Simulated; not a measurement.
# RhLa2In8, PBE: a self-consistent calculation at fixed positions

Program: an electronic-structure code (development build), plane waves with its own PAW datasets. The cell is a known structure type with other elements put in, then strained and with its atoms displaced. It was generated, and needn't be a real material.

## Input

Lengths are in Å, energies in eV and positions fractional. Keys for the starting density, mixing and convergence are left out.

```yaml
crystal:
  lattice:
    - [4.866341, 0.014167, 0.046149]
    - [0.014167, 4.807153, 0.011286]
    - [0.120738, 0.029528, 12.679025]
  atoms:
    - { symbol: Rh, position: [0.98046, 0.982769, 0.504624] }
    - { symbol: La, position: [0.957727, 0.010703, 0.804694] }
    - { symbol: La, position: [0.007944, 0.978436, 0.193153] }
    - { symbol: In, position: [0.502966, 0.974462, 0.994761] }
    - { symbol: In, position: [0.999857, 0.518732, 0.992463] }
    - { symbol: In, position: [0.977232, 0.493679, 0.637395] }
    - { symbol: In, position: [0.487356, 0.011406, 0.618487] }
    - { symbol: In, position: [0.001475, 0.513595, 0.391159] }
    - { symbol: In, position: [0.486461, 0.00564, 0.378983] }
    - { symbol: In, position: [0.534975, 0.482507, 0.799724] }
    - { symbol: In, position: [0.494569, 0.498266, 0.198744] }
kpoints:
  mp_grid: { grid: [4, 4, 2], shift: [0.5, 0.5, 0.5] }
magnetization:
  spin_polarized: false
scf:
  occupations: { method: fermi_dirac }
  lower_state_search: "off"
hamiltonian:
  pseudopotentials: { kind: paw }
  xc: pbe
basis:
  ecutwfc: 420
```

## Result

- Free energy: -63690.3952 eV per cell, -5790.0359 eV per atom (its zero depends on the PAW datasets)
- Energy extrapolated to zero smearing: -63690.3123 eV per cell
- Valence electrons: 143
- k-points at the start of the run: 16
- Spin: not polarised

Electrons near each atom are the smooth valence density's integral over a sphere (radii in Å: Rh 1.40, La 1.40, In 1.40). The spheres may overlap, only waves up to 11 Å⁻¹ are summed, and the values aren't ionic charges.

| Atom | Electrons |
|---|---|
| Rh 1 | 16.14 |
| La 2 | 8.29 |
| La 3 | 8.21 |
| In 4 | 11.40 |
| In 5 | 11.40 |
| In 6 | 11.47 |
| In 7 | 11.44 |
| In 8 | 11.43 |
| In 9 | 11.42 |
| In 10 | 11.47 |
| In 11 | 11.40 |

Long-wave Fourier components of the smooth valence density, as its integral over the cell times exp(-iG·r), in electrons:

| h k l | d, Å | Re | Im |
|---|---|---|---|
| 0 0 1 | 12.677 | -12.8 | 3.03 |
| 0 0 2 | 6.339 | 8.57 | 0.50 |
| 1 0 0 | 4.866 | 7.85 | 5.07 |
| 0 1 0 | 4.807 | 7.76 | 2.99 |
| 1 0 1 | 4.572 | -20.7 | 1.78 |
| 1 0 -1 | 4.514 | -9.33 | -2.00 |
| 0 1 1 | 4.502 | -12.6 | 0.40 |
| 0 1 -1 | 4.488 | -18.9 | 2.42 |
| 0 0 3 | 4.226 | 3.88 | -0.18 |
| 1 0 2 | 3.896 | 16.9 | -1.34 |
| 0 1 2 | 3.839 | 19.2 | 3.90 |
| 1 0 -2 | 3.825 | 18.9 | -0.43 |
| 0 1 -2 | 3.822 | 19.7 | 5.39 |
| 1 1 0 | 3.430 | -12.3 | 2.15 |

This state isn't known to be the ground state.
